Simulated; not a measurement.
# Hf2Zn4, a composed functional: a self-consistent calculation at fixed positions

Program: an electronic-structure code (development build), plane waves with its own PAW datasets. The cell is a crystal's, with a point defect. It was generated, and needn't be a real material.

## Input

Lengths are in Å, energies in eV and positions fractional. Keys for the starting density, mixing and convergence are left out.

```yaml
crystal:
  lattice:
    - [-0.047184, 3.545745, 3.421371]
    - [3.697535, -0.135494, 3.509681]
    - [3.659276, 3.595796, -0.097235]
  atoms:
    - { symbol: Hf, position: [0.999789, 0.018341, 0.984508] }
    - { symbol: Zn, position: [0.257921, 0.236982, 0.247952] }
    - { symbol: Hf, position: [0.644304, 0.625305, 0.634009] }
    - { symbol: Zn, position: [0.116145, 0.646571, 0.622563] }
    - { symbol: Zn, position: [0.637302, 0.6257, 0.117777] }
    - { symbol: Zn, position: [0.64534, 0.123426, 0.622396] }
kpoints:
  mp_grid: { grid: [4, 4, 4], shift: [0.5, 0.5, 0.0] }
magnetization:
  spin_polarized: false
scf:
  occupations: { method: fermi_dirac, width: 0.0807 }
  lower_state_search: "off"
hamiltonian:
  pseudopotentials: { kind: paw }
  xc:
    exchange: { pbe: { weight: 1.0, kappa: 0.523, mu: 0.1005 } }
    correlation: lda
basis:
  ecutwfc: 420
```

## Result

- Free energy: -44443.6839 eV per cell, -7407.2806 eV per atom (its zero depends on the PAW datasets)
- Energy extrapolated to zero smearing: -44443.6201 eV per cell
- Valence electrons: 100
- k-points at the start of the run: 32
- Spin: not polarised

Electrons near each atom are the smooth valence density's integral over a sphere (radii in Å: Hf 1.40, Zn 1.40). The spheres may overlap, only waves up to 11 Å⁻¹ are summed, and the values aren't ionic charges.

| Atom | Electrons |
|---|---|
| Hf 1 | 24.02 |
| Zn 2 | 11.21 |
| Hf 3 | 24.53 |
| Zn 4 | 11.86 |
| Zn 5 | 11.74 |
| Zn 6 | 11.74 |

Long-wave Fourier components of the smooth valence density, as its integral over the cell times exp(-iG·r), in electrons:

| h k l | d, Å | Re | Im |
|---|---|---|---|
| 0 1 0 | 4.276 | 0.83 | 10.6 |
| 0 0 1 | 4.219 | -0.01 | 14.9 |
| 1 0 0 | 4.135 | 2.27 | 15.3 |
| 1 1 1 | 4.066 | 15.1 | 1.88 |
| 0 1 1 | 3.701 | 7.37 | -11.5 |
| 1 0 1 | 3.634 | 5.17 | -7.58 |
| 1 1 0 | 3.511 | 8.51 | -12.4 |
| 1 -1 0 | 2.624 | 31.3 | -2.06 |
| 0 1 -1 | 2.593 | 30.7 | -2.63 |
| 1 1 2 | 2.563 | 15.8 | 4.26 |
| 1 0 -1 | 2.551 | 30.7 | -3.43 |
| 1 2 1 | 2.543 | 15.3 | 0.63 |
| 2 1 1 | 2.462 | 15.4 | 1.70 |
| 0 2 1 | 2.240 | 28.6 | 17.6 |

This state isn't known to be the ground state.
